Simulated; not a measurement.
# Li2Rh2Sn8, PBE: a self-consistent calculation at fixed positions

Program: an electronic-structure code (development build), plane waves with its own PAW datasets. The cell is strained, with displaced atoms. It was generated, and needn't be a real material.

## Input

Lengths are in Å, energies in eV and positions fractional. Keys for the starting density, mixing and convergence are left out.

```yaml
crystal:
  lattice:
    - [0.058562, 6.66805, 0.060918]
    - [6.708879, 0.058562, -0.07822]
    - [3.45119, 3.31076, -5.707172]
  atoms:
    - { symbol: Li, position: [0.024746, 0.001674, 0.975991] }
    - { symbol: Li, position: [0.485227, 0.505019, 0.014809] }
    - { symbol: Rh, position: [0.26762, 0.237615, 0.512428] }
    - { symbol: Rh, position: [0.766001, 0.787719, 0.465478] }
    - { symbol: Sn, position: [0.711717, 0.53498, 0.25522] }
    - { symbol: Sn, position: [0.497152, 0.02574, 0.273578] }
    - { symbol: Sn, position: [0.010133, 0.18986, 0.281878] }
    - { symbol: Sn, position: [0.203766, 0.709787, 0.275933] }
    - { symbol: Sn, position: [0.82946, 0.282653, 0.715386] }
    - { symbol: Sn, position: [0.953722, 0.802921, 0.741419] }
    - { symbol: Sn, position: [0.462397, 0.982874, 0.734088] }
    - { symbol: Sn, position: [0.297983, 0.490778, 0.742888] }
kpoints:
  mp_grid: { grid: [3, 3, 3], shift: [0.0, 0.0, 0.5] }
magnetization:
  spin_polarized: false
scf:
  occupations: { method: fermi_dirac }
  lower_state_search: "off"
hamiltonian:
  pseudopotentials: { kind: paw }
  xc: pbe
basis:
  ecutwfc: 420
```

## Result

- Free energy: -61412.0528 eV per cell, -5117.6711 eV per atom (its zero depends on the PAW datasets)
- Energy extrapolated to zero smearing: -61411.9876 eV per cell
- Valence electrons: 152
- k-points at the start of the run: 14
- Spin: not polarised

Electrons near each atom are the smooth valence density's integral over a sphere (radii in Å: Li 1.40, Rh 1.40, Sn 1.40). The spheres may overlap, only waves up to 11 Å⁻¹ are summed, and the values aren't ionic charges.

| Atom | Electrons |
|---|---|
| Li 1 | 2.93 |
| Li 2 | 2.78 |
| Rh 3 | 16.36 |
| Rh 4 | 16.27 |
| Sn 5 | 12.23 |
| Sn 6 | 12.27 |
| Sn 7 | 12.31 |
| Sn 8 | 12.26 |
| Sn 9 | 12.23 |
| Sn 10 | 12.27 |
| Sn 11 | 12.31 |
| Sn 12 | 12.19 |

Long-wave Fourier components of the smooth valence density, as its integral over the cell times exp(-iG·r), in electrons:

| h k l | d, Å | Re | Im |
|---|---|---|---|
| 0 1 1 | 5.841 | -1.57 | 3.01 |
| 1 0 0 | 5.801 | 2.34 | -1.69 |
| 0 1 0 | 5.721 | 7.59 | 0.98 |
| 1 0 1 | 5.708 | 2.83 | 1.30 |
| 0 0 1 | 5.697 | -35.6 | -1.75 |
| 1 1 1 | 4.771 | 6.15 | -2.34 |
| 1 -1 0 | 4.686 | 9.04 | 0.06 |
| 1 -1 -1 | 3.673 | -11.6 | -0.37 |
| 1 1 2 | 3.664 | -21.7 | 2.62 |
| 1 1 0 | 3.651 | -17.1 | 1.45 |
| 1 -1 1 | 3.567 | -19.5 | -1.42 |
| 0 2 1 | 3.353 | 0.22 | -0.82 |
| 0 1 2 | 3.339 | -6.81 | 0.86 |
| 2 0 1 | 3.333 | -5.46 | -3.74 |

This state isn't known to be the ground state.
